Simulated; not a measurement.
# C2Dy, a composed functional: a self-consistent calculation at fixed positions

Program: an electronic-structure code (development build), plane waves with its own PAW datasets. The cell is a known structure type with other elements put in, at an estimated volume. It was generated, and needn't be a real material.

## Input

Lengths are in Å, energies in eV and positions fractional. Keys for the starting density, mixing and convergence are left out.

```yaml
crystal:
  lattice:
    - [0.0, 3.608776, 0.0]
    - [3.608776, 0.0, 0.0]
    - [1.804388, 1.804388, -3.044598]
  atoms:
    - { symbol: C, position: [0.396, 0.396, 0.208] }
    - { symbol: C, position: [0.604, 0.604, 0.792] }
    - { symbol: Dy, position: [0.0, 0.0, 0.0] }
kpoints:
  mp_grid: { grid: [4, 4, 4], shift: [0, 0, 0] }
magnetization:
  spin_polarized: false
scf:
  occupations: { method: fermi_dirac }
hamiltonian:
  pseudopotentials: { kind: paw }
  xc: { exchange: pbesol, correlation: pbesol, exx: { coeff: 0.343 } }
basis:
  ecutwfc: 420
```

## Result

The hybrid ran on the mesh above. Its free energy and density were then corrected to a 6×6×6 mesh, by adding the change that a PBEsol run showed between the two meshes.

- Free energy: -11027.6052 eV per cell, -3675.8684 eV per atom (its zero depends on the PAW datasets)
- Valence electrons: 28
- Spin: not polarised

Electrons near each atom are the smooth valence density's integral over a sphere (radii in Å: C 1.06, Dy 1.40). The spheres may overlap, only waves up to 11 Å⁻¹ are summed, and the values aren't ionic charges.

| Atom | Electrons |
|---|---|
| C 1 | 4.33 |
| C 2 | 4.33 |
| Dy 3 | 18.06 |

Long-wave Fourier components of the smooth valence density, as its integral over the cell times exp(-iG·r), in electrons:

| h k l | d, Å | Re | Im |
|---|---|---|---|
| 0 1 0 | 3.104 | 9.16 | 0.00 |
| 0 1 1 | 3.104 | 9.16 | 0.00 |
| 1 0 0 | 3.104 | 9.16 | 0.00 |
| 1 0 1 | 3.104 | 9.16 | 0.00 |
| 0 0 1 | 3.045 | 13.9 | 0.00 |
| 1 1 1 | 2.552 | 15.3 | 0.00 |
| 1 -1 0 | 2.552 | 15.2 | 0.00 |
| 1 1 0 | 1.956 | 9.07 | 0.00 |
| 1 1 2 | 1.956 | 9.07 | 0.00 |
| 1 -1 1 | 1.956 | 9.08 | 0.00 |
| 1 -1 -1 | 1.956 | 9.08 | 0.00 |
| 0 2 1 | 1.804 | 9.53 | 0.00 |
| 2 0 1 | 1.804 | 9.53 | 0.00 |
| 0 1 2 | 1.769 | 7.87 | 0.00 |

A later search on this cell and these settings reached a lower state, so the state above isn't the ground state.
